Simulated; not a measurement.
# SmNi2Si2, PBE +U: a self-consistent calculation at fixed positions

Program: an electronic-structure code (development build), plane waves with its own PAW datasets. The cell is strained, with displaced atoms. It was generated, and needn't be a real material.

## Input

Lengths are in Å, energies in eV and positions fractional. Keys for the starting density, mixing and convergence are left out.

```yaml
crystal:
  lattice:
    - [-0.009044, 4.029074, 0.019034]
    - [3.992674, -0.009044, -0.020939]
    - [2.016901, 1.987212, -4.816907]
  atoms:
    - { symbol: Sm, position: [0.046256, 0.040997, 0.984502], spin: 5.0 }
    - { symbol: Ni, position: [0.792997, 0.268487, 0.479583], spin: 2.0 }
    - { symbol: Ni, position: [0.230545, 0.768248, 0.466017], spin: 2.0 }
    - { symbol: Si, position: [0.397734, 0.368318, 0.266171] }
    - { symbol: Si, position: [0.631239, 0.706141, 0.703666] }
kpoints:
  mp_grid: { grid: [5, 5, 4], shift: [0.0, 0.0, 0.0] }
magnetization:
  spin_polarized: true
scf:
  occupations: { method: gaussian, width: 0.1827 }
hamiltonian:
  pseudopotentials: { kind: paw }
  xc: pbe
  hubbard:
    projectors: all-electron-ortho-atomic
    sites:
      - { species: Ni, l: d, u_eff: 6.2 }
      - { species: Sm, l: f, u_eff: 4.48 }
basis:
  ecutwfc: 420
```

## Result

- Free energy: -21192.1665 eV per cell, -4238.4333 eV per atom (its zero depends on the PAW datasets)
- Energy extrapolated to zero smearing: -21192.1347 eV per cell
- Valence electrons: 60
- k-points at the start of the run: 51
- Spin: collinear
- Total spin moment of the cell: about 5.6 μB

Electrons near each atom are the smooth valence density's integral over a sphere (radii in Å: Sm 1.40, Ni 1.38, Si 1.40). The spheres may overlap, only waves up to 11 Å⁻¹ are summed, and the values aren't ionic charges. The spin moments are the program's own, from other spheres that don't overlap.

| Atom | Electrons | Spin moment, μB |
|---|---|---|
| Sm 1 | 13.74 | 5.35 |
| Ni 2 | 18.26 | 0.01 |
| Ni 3 | 18.21 | 0.01 |
| Si 4 | 3.74 | 0.00 |
| Si 5 | 3.71 | 0.00 |

Long-wave Fourier components of the smooth valence density, as its integral over the cell times exp(-iG·r), in electrons:

| h k l | d, Å | Re | Im |
|---|---|---|---|
| 0 0 1 | 4.816 | -20.5 | -4.38 |
| 1 0 0 | 3.729 | 13.2 | -3.20 |
| 1 0 1 | 3.704 | 1.33 | -2.71 |
| 0 1 1 | 3.702 | 8.90 | -1.21 |
| 0 1 0 | 3.675 | 8.34 | -2.25 |
| 1 -1 0 | 2.842 | -16.4 | -1.09 |
| 1 1 1 | 2.830 | -16.9 | -3.51 |
| 1 0 -1 | 2.522 | 3.80 | -1.96 |
| 0 1 2 | 2.515 | 5.89 | -0.98 |
| 1 0 2 | 2.499 | 14.7 | 1.24 |
| 0 1 -1 | 2.489 | 6.52 | -2.49 |
| 1 -1 -1 | 2.463 | 31.1 | -4.03 |
| 1 1 2 | 2.441 | 29.5 | 1.26 |
| 1 1 0 | 2.439 | 29.2 | -7.96 |

This state isn't known to be the ground state. An open f shell has many self-consistent states, and a run often ends in a higher one.
